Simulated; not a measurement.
# Ba2O6TbSb, a composed functional: a self-consistent calculation at fixed positions

Program: an electronic-structure code (development build), plane waves with its own PAW datasets. The cell is disordered. It was generated, and needn't be a real material.

## Input

Lengths are in Å, energies in eV and positions fractional. Keys for the starting density, mixing and convergence are left out.

```yaml
crystal:
  lattice:
    - [5.79331, 0.76768, 0.087097]
    - [-0.015624, 5.30109, -0.009253]
    - [-0.134051, 0.488181, 5.098594]
  atoms:
    - { symbol: Ba, position: [0.212406, 0.651056, 0.330971] }
    - { symbol: Ba, position: [0.911744, 0.214376, 0.099045] }
    - { symbol: O, position: [0.51037, 0.233097, 0.889345] }
    - { symbol: O, position: [0.132202, 0.984718, 0.732149] }
    - { symbol: O, position: [0.069742, 0.297641, 0.636187] }
    - { symbol: O, position: [0.89581, 0.988362, 0.554892] }
    - { symbol: O, position: [0.384496, 0.928404, 0.892315] }
    - { symbol: O, position: [0.971119, 0.778689, 0.918509] }
    - { symbol: Tb, position: [0.670943, 0.648387, 0.665371] }
    - { symbol: Sb, position: [0.458164, 0.115981, 0.333408] }
kpoints:
  mp_grid: { grid: [3, 4, 4], shift: [0.0, 0.5, 0.0] }
magnetization:
  spin_polarized: false
scf:
  occupations: { method: fermi_dirac }
  lower_state_search: "off"
hamiltonian:
  pseudopotentials: { kind: paw }
  xc: { exchange: rpbe, correlation: pbe }
basis:
  ecutwfc: 420
```

## Result

- Free energy: -31764.9649 eV per cell, -3176.4965 eV per atom (its zero depends on the PAW datasets)
- Energy extrapolated to zero smearing: -31764.5231 eV per cell
- Valence electrons: 90
- k-points at the start of the run: 24
- Spin: not polarised

Electrons near each atom are the smooth valence density's integral over a sphere (radii in Å: Ba 1.40, O 0.95, Tb 1.40, Sb 1.40). The spheres may overlap, only waves up to 11 Å⁻¹ are summed, and the values aren't ionic charges.

| Atom | Electrons |
|---|---|
| Ba 1 | 7.59 |
| Ba 2 | 7.57 |
| O 3 | 5.48 |
| O 4 | 5.51 |
| O 5 | 5.55 |
| O 6 | 5.59 |
| O 7 | 5.51 |
| O 8 | 5.58 |
| Tb 9 | 16.91 |
| Sb 10 | 13.15 |

Long-wave Fourier components of the smooth valence density, as its integral over the cell times exp(-iG·r), in electrons:

| h k l | d, Å | Re | Im |
|---|---|---|---|
| 1 0 0 | 5.796 | -3.13 | 2.38 |
| 0 1 0 | 5.234 | 13.0 | 1.26 |
| 0 0 1 | 5.101 | -7.90 | 14.0 |
| 1 1 0 | 4.160 | -6.53 | -5.61 |
| 1 0 -1 | 3.850 | 11.9 | -7.42 |
| 0 1 1 | 3.838 | -9.47 | -6.17 |
| 1 0 1 | 3.809 | -8.12 | 1.80 |
| 1 -1 0 | 3.657 | 5.48 | -10.9 |
| 0 1 -1 | 3.492 | 14.2 | 0.59 |
| 1 1 1 | 3.336 | 21.3 | 3.35 |
| 1 1 -1 | 3.123 | -11.1 | 4.16 |
| 1 -1 -1 | 3.080 | -12.5 | -26.2 |
| 2 0 0 | 2.898 | 12.2 | -1.76 |
| 1 -1 1 | 2.875 | -6.66 | 12.3 |

This state isn't known to be the ground state.
